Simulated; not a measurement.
# Cu4Zn2Si2S8, PBE: a self-consistent calculation at fixed positions

Program: an electronic-structure code (development build), plane waves with its own PAW datasets. The cell is strained, with displaced atoms. It was generated, and needn't be a real material.

## Input

Lengths are in Å, energies in eV and positions fractional. Keys for the starting density, mixing and convergence are left out.

```yaml
crystal:
  lattice:
    - [7.552499, -0.062783, 0.08397]
    - [-0.054026, 6.282519, -0.077813]
    - [0.069315, -0.074643, 6.205029]
  atoms:
    - { symbol: Cu, position: [0.2536, 0.163128, 0.351111] }
    - { symbol: Cu, position: [0.248324, 0.8336, 0.842932] }
    - { symbol: Cu, position: [0.750094, 0.164543, 0.322402] }
    - { symbol: Cu, position: [0.751713, 0.820682, 0.803591] }
    - { symbol: Zn, position: [0.999765, 0.354063, 0.856264] }
    - { symbol: Zn, position: [0.477893, 0.649274, 0.329944] }
    - { symbol: Si, position: [0.0041, 0.691562, 0.342432] }
    - { symbol: Si, position: [0.503057, 0.316872, 0.848073] }
    - { symbol: S, position: [0.004994, 0.357732, 0.482843] }
    - { symbol: S, position: [0.490396, 0.632781, 0.993086] }
    - { symbol: S, position: [0.021776, 0.687038, 0.001217] }
    - { symbol: S, position: [0.5035, 0.330403, 0.503748] }
    - { symbol: S, position: [0.268444, 0.165991, 0.941225] }
    - { symbol: S, position: [0.247325, 0.817327, 0.460713] }
    - { symbol: S, position: [0.748355, 0.182481, 0.954905] }
    - { symbol: S, position: [0.774264, 0.822127, 0.459082] }
kpoints:
  mp_grid: { grid: [3, 3, 3], shift: [0.5, 0.0, 0.0] }
magnetization:
  spin_polarized: false
scf:
  occupations: { method: fermi_dirac }
  lower_state_search: "off"
hamiltonian:
  pseudopotentials: { kind: paw }
  xc: pbe
basis:
  ecutwfc: 420
```

## Result

- Free energy: -41634.0678 eV per cell, -2602.1292 eV per atom (its zero depends on the PAW datasets)
- Energy extrapolated to zero smearing: -41634.0677 eV per cell
- Valence electrons: 156
- k-points at the start of the run: 14
- Spin: not polarised

Electrons near each atom are the smooth valence density's integral over a sphere (radii in Å: Cu 1.40, Zn 1.40, Si 1.40, S 1.32). The spheres may overlap, only waves up to 11 Å⁻¹ are summed, and the values aren't ionic charges.

| Atom | Electrons |
|---|---|
| Cu 1 | 18.57 |
| Cu 2 | 18.90 |
| Cu 3 | 18.59 |
| Cu 4 | 18.55 |
| Zn 5 | 11.52 |
| Zn 6 | 11.73 |
| Si 7 | 4.06 |
| Si 8 | 4.08 |
| S 9 | 5.44 |
| S 10 | 5.62 |
| S 11 | 5.64 |
| S 12 | 5.55 |
| S 13 | 5.62 |
| S 14 | 5.63 |
| S 15 | 5.54 |
| S 16 | 5.66 |

Long-wave Fourier components of the smooth valence density, as its integral over the cell times exp(-iG·r), in electrons:

| h k l | d, Å | Re | Im |
|---|---|---|---|
| 1 0 0 | 7.550 | 0.30 | -2.65 |
| 0 1 0 | 6.280 | 17.5 | 1.32 |
| 0 0 1 | 6.202 | -1.35 | 0.73 |
| 1 -1 0 | 4.868 | -1.18 | 8.55 |
| 1 0 1 | 4.845 | 6.39 | 11.4 |
| 1 1 0 | 4.790 | 2.24 | -9.31 |
| 1 0 -1 | 4.742 | 8.84 | -13.4 |
| 0 1 -1 | 4.467 | 27.7 | 16.4 |
| 0 1 1 | 4.361 | -32.7 | 16.2 |
| 1 -1 1 | 3.892 | -6.69 | -3.46 |
| 1 1 -1 | 3.799 | 0.09 | 10.1 |
| 1 1 1 | 3.783 | 1.91 | -14.3 |
| 2 0 0 | 3.775 | -42.1 | 4.04 |
| 1 -1 -1 | 3.770 | -12.2 | 2.83 |

This state isn't known to be the ground state.
